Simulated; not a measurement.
# K2P2Mn2, r2SCAN: a self-consistent calculation at fixed positions

Program: an electronic-structure code (development build), plane waves with its own PAW datasets. The cell is strained, with displaced atoms. It was generated, and needn't be a real material.

## Input

Lengths are in Å, energies in eV and positions fractional. Keys for the starting density, mixing and convergence are left out.

```yaml
crystal:
  lattice:
    - [4.31408, -0.000341, -0.001553]
    - [-0.000341, 4.316535, -0.002112]
    - [-0.002793, -0.003798, 7.764532]
  atoms:
    - { symbol: K, position: [0.940486, 0.547414, 0.663456] }
    - { symbol: K, position: [0.539696, 0.001946, 0.355241] }
    - { symbol: P, position: [0.060031, 0.529762, 0.119082] }
    - { symbol: P, position: [0.496296, 0.969448, 0.833224] }
    - { symbol: Mn, position: [0.972118, 0.994683, 0.003749] }
    - { symbol: Mn, position: [0.575471, 0.502061, 0.947259] }
kpoints:
  mp_grid: { grid: [4, 4, 3], shift: [0.5, 0.0, 0.5] }
magnetization:
  spin_polarized: false
scf:
  occupations: { method: fermi_dirac }
  lower_state_search: "off"
hamiltonian:
  pseudopotentials: { kind: paw }
  xc: r2scan
basis:
  ecutwfc: 500
```

## Result

- Free energy: -12410.2249 eV per cell, -2068.3708 eV per atom (its zero depends on the PAW datasets)
- Energy extrapolated to zero smearing: -12410.0904 eV per cell
- Valence electrons: 58
- k-points at the start of the run: 24
- Spin: not polarised

Electrons near each atom are the smooth valence density's integral over a sphere (radii in Å: K 1.40, P 1.39, Mn 1.40). The spheres may overlap, only waves up to 11 Å⁻¹ are summed, and the values aren't ionic charges.

| Atom | Electrons |
|---|---|
| K 1 | 7.94 |
| K 2 | 7.83 |
| P 3 | 4.58 |
| P 4 | 4.66 |
| Mn 5 | 14.53 |
| Mn 6 | 14.57 |

Long-wave Fourier components of the smooth valence density, as the integral over the cell of the density times exp(-iG·r), in electrons:

| h k l | d, Å | Re | Im |
|---|---|---|---|
| 0 0 1 | 7.764 | 23.9 | 5.64 |
| 0 1 0 | 4.316 | 0.28 | 3.63 |
| 1 0 0 | 4.314 | 0.71 | 10.6 |
| 0 0 2 | 3.882 | 15.3 | 6.79 |
| 0 1 -1 | 3.774 | 1.01 | 9.96 |
| 1 0 -1 | 3.772 | 5.91 | 2.83 |
| 0 1 1 | 3.771 | -2.43 | -9.33 |
| 1 0 1 | 3.770 | -0.19 | 6.02 |
| 1 -1 0 | 3.052 | 7.15 | -4.50 |
| 1 1 0 | 3.051 | 6.08 | -1.20 |
| 0 1 -2 | 2.888 | 0.90 | -5.33 |
| 1 0 -2 | 2.887 | 5.77 | 21.7 |
| 0 1 2 | 2.885 | 3.45 | 4.73 |
| 1 0 2 | 2.885 | -0.09 | -13.0 |

This state isn't known to be the ground state. Spin polarisation was switched off, and a magnetic state may lie much lower.
